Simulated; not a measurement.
# Rh2CaSi2, r2SCAN: a self-consistent calculation at fixed positions

Program: an electronic-structure code (development build), plane waves with its own PAW datasets. The cell is a known structure type with other elements put in, at an estimated volume. It was generated, and needn't be a real material.

## Input

Lengths are in Å, energies in eV and positions fractional. Keys for the starting density, mixing and convergence are left out.

```yaml
crystal:
  lattice:
    - [0.0, 4.072323, 0.0]
    - [4.072323, 0.0, 0.0]
    - [2.036162, 2.036162, -5.013582]
  atoms:
    - { symbol: Rh, position: [0.75, 0.25, 0.5] }
    - { symbol: Rh, position: [0.25, 0.75, 0.5] }
    - { symbol: Ca, position: [0.0, 0.0, 0.0] }
    - { symbol: Si, position: [0.375, 0.375, 0.25] }
    - { symbol: Si, position: [0.625, 0.625, 0.75] }
kpoints:
  mp_grid: { grid: [5, 5, 4], shift: [0.5, 0.5, 0.5] }
magnetization:
  spin_polarized: false
scf:
  occupations: { method: fermi_dirac }
  lower_state_search: "off"
hamiltonian:
  pseudopotentials: { kind: paw }
  xc: r2scan
basis:
  ecutwfc: 500
```

## Result

- Free energy: -15935.5836 eV per cell, -3187.1167 eV per atom (its zero depends on the PAW datasets)
- Energy extrapolated to zero smearing: -15935.5558 eV per cell
- Valence electrons: 52
- k-points at the start of the run: 30
- Spin: not polarised

Electrons near each atom are the smooth valence density's integral over a sphere (radii in Å: Rh 1.40, Ca 1.40, Si 1.40). The spheres may overlap, only waves up to 11 Å⁻¹ are summed, and the values aren't ionic charges.

| Atom | Electrons |
|---|---|
| Rh 1 | 16.58 |
| Rh 2 | 16.58 |
| Ca 3 | 8.49 |
| Si 4 | 3.82 |
| Si 5 | 3.82 |

Long-wave Fourier components of the smooth valence density, as its integral over the cell times exp(-iG·r), in electrons:

| h k l | d, Å | Re | Im |
|---|---|---|---|
| 0 0 1 | 5.014 | -20.8 | 0.00 |
| 0 1 0 | 3.773 | 4.12 | 0.00 |
| 0 1 1 | 3.773 | 4.12 | 0.00 |
| 1 0 0 | 3.773 | 4.12 | 0.00 |
| 1 0 1 | 3.773 | 4.12 | 0.00 |
| 1 -1 0 | 2.880 | -13.4 | 0.00 |
| 1 1 1 | 2.880 | -13.4 | 0.00 |
| 0 1 2 | 2.584 | 5.76 | 0.00 |
| 0 1 -1 | 2.584 | 5.76 | 0.00 |
| 1 0 2 | 2.584 | 5.76 | 0.00 |
| 1 0 -1 | 2.584 | 5.76 | 0.00 |
| 0 0 2 | 2.507 | 21.4 | 0.00 |
| 1 1 0 | 2.497 | 22.6 | 0.00 |
| 1 1 2 | 2.497 | 22.6 | 0.00 |

This state isn't known to be the ground state.
